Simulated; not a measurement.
# Bi2Au3, r2SCAN: a self-consistent calculation at fixed positions

Program: an electronic-structure code (development build), plane waves with its own PAW datasets. The cell is a crystal's, with a point defect. It was generated, and needn't be a real material.

## Input

Lengths are in Å, energies in eV and positions fractional. Keys for the starting density, mixing and convergence are left out.

```yaml
crystal:
  lattice:
    - [0.036594, 3.96452, 4.008232]
    - [3.983563, 0.017601, 4.027225]
    - [4.028073, 4.028023, -0.026909]
  atoms:
    - { symbol: Bi, position: [0.00831, 0.962453, 0.003622] }
    - { symbol: Bi, position: [0.263666, 0.22548, 0.303817] }
    - { symbol: Au, position: [0.188216, 0.61306, 0.613641] }
    - { symbol: Au, position: [0.592073, 0.616904, 0.132482] }
    - { symbol: Au, position: [0.60221, 0.201204, 0.598045] }
kpoints:
  mp_grid: { grid: [4, 4, 4], shift: [0.5, 0.0, 0.5] }
magnetization:
  spin_polarized: false
scf:
  occupations: { method: gaussian, width: 0.0155 }
  lower_state_search: "off"
hamiltonian:
  pseudopotentials: { kind: paw }
  xc: r2scan
basis:
  ecutwfc: 500
```

## Result

- Free energy: -64310.2237 eV per cell, -12862.0447 eV per atom (its zero depends on the PAW datasets)
- Energy extrapolated to zero smearing: -64310.2234 eV per cell
- Valence electrons: 87
- k-points at the start of the run: 32
- Spin: not polarised

Electrons near each atom are the smooth valence density's integral over a sphere (radii in Å: Bi 1.40, Au 1.40). The spheres may overlap, only waves up to 11 Å⁻¹ are summed, and the values aren't ionic charges.

| Atom | Electrons |
|---|---|
| Bi 1 | 12.68 |
| Bi 2 | 12.70 |
| Au 3 | 18.07 |
| Au 4 | 17.91 |
| Au 5 | 18.07 |

Long-wave Fourier components of the smooth valence density, as its integral over the cell times exp(-iG·r), in electrons:

| h k l | d, Å | Re | Im |
|---|---|---|---|
| 0 0 1 | 4.673 | -6.43 | -3.09 |
| 1 1 1 | 4.632 | -20.1 | -17.2 |
| 0 1 0 | 4.604 | -5.98 | -2.62 |
| 1 0 0 | 4.575 | -9.24 | -8.10 |
| 1 1 0 | 4.031 | 12.8 | 14.4 |
| 0 1 1 | 3.987 | 6.34 | 17.7 |
| 1 0 1 | 3.987 | 7.58 | 17.4 |
| 0 1 -1 | 2.851 | 4.86 | 11.1 |
| 1 1 2 | 2.848 | 24.6 | -6.95 |
| 1 0 -1 | 2.837 | 4.90 | 3.53 |
| 1 2 1 | 2.832 | 26.9 | 9.62 |
| 2 1 1 | 2.818 | 26.5 | 9.24 |
| 1 -1 0 | 2.791 | 6.08 | -3.46 |
| 1 1 -1 | 2.439 | 22.9 | -26.4 |

This state isn't known to be the ground state.
